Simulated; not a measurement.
# C2H6, a composed functional: a self-consistent calculation at fixed positions

Program: an electronic-structure code (development build), plane waves with its own PAW datasets. The system is an isolated atom, molecule or cluster in a periodic box.

## Input

Lengths are in Å, energies in eV and positions fractional. Keys for the starting density, mixing and convergence are left out.

```yaml
crystal:
  lattice:
    - [10.919333, 0.0, 0.0]
    - [0.0, 10.146908, 0.0]
    - [0.0, 0.0, 11.213529]
  atoms:
    - { symbol: C, position: [0.451922377, 0.507276652, 0.448771323] }
    - { symbol: C, position: [0.54265122, 0.491158686, 0.552699912] }
    - { symbol: H, position: [0.502111347, 0.545556719, 0.374253493] }
    - { symbol: H, position: [0.384336857, 0.572536117, 0.477990411] }
    - { symbol: H, position: [0.41634049, 0.413594212, 0.430954171] }
    - { symbol: H, position: [0.587686264, 0.586405788, 0.567641204] }
    - { symbol: H, position: [0.502767031, 0.462713919, 0.625746507] }
    - { symbol: H, position: [0.615663143, 0.421931121, 0.522691499] }
kpoints:
  mp_grid: { grid: [1, 1, 1], shift: [0.0, 0.0, 0.0] }
magnetization:
  spin_polarized: false
scf:
  occupations: { method: fermi_dirac }
  lower_state_search: "off"
hamiltonian:
  pseudopotentials: { kind: paw }
  xc: { exchange: r2scan, correlation: pbesol }
basis:
  ecutwfc: 500
```

## Result

- Free energy: -603.4247 eV per cell, -75.4281 eV per atom (its zero depends on the PAW datasets)
- Energy extrapolated to zero smearing: -603.4247 eV per cell
- Valence electrons: 14
- k-points at the start of the run: 1
- Spin: not polarised

Electrons near each atom are the smooth valence density's integral over a sphere (radii in Å: C 1.06, H 0.66). The spheres may overlap, only waves up to 11 Å⁻¹ are summed, and the values aren't ionic charges.

| Atom | Electrons |
|---|---|
| C 1 | 4.76 |
| C 2 | 4.74 |
| H 3 | 0.91 |
| H 4 | 0.95 |
| H 5 | 0.95 |
| H 6 | 0.88 |
| H 7 | 1.06 |
| H 8 | 0.86 |

Long-wave Fourier components of the smooth valence density, as its integral over the cell times exp(-iG·r), in electrons:

| h k l | d, Å | Re | Im |
|---|---|---|---|
| 0 0 1 | 11.213 | -12.4 | 0.03 |
| 1 0 0 | 10.919 | -12.4 | -0.07 |
| 0 1 0 | 10.147 | -12.9 | -0.02 |
| 1 0 1 | 7.823 | 9.63 | 0.04 |
| 1 0 -1 | 7.823 | 12.2 | 0.10 |
| 0 1 1 | 7.524 | 11.5 | 0.00 |
| 0 1 -1 | 7.524 | 11.2 | 0.06 |
| 1 1 0 | 7.433 | 11.7 | 0.10 |
| 1 -1 0 | 7.433 | 11.3 | 0.07 |
| 1 1 1 | 6.196 | -9.32 | -0.07 |
| 1 1 -1 | 6.196 | -11.2 | -0.15 |
| 1 -1 1 | 6.196 | -8.52 | -0.03 |
| 1 -1 -1 | 6.196 | -11.2 | -0.09 |
| 0 0 2 | 5.607 | 8.32 | -0.05 |

This state isn't known to be the ground state.
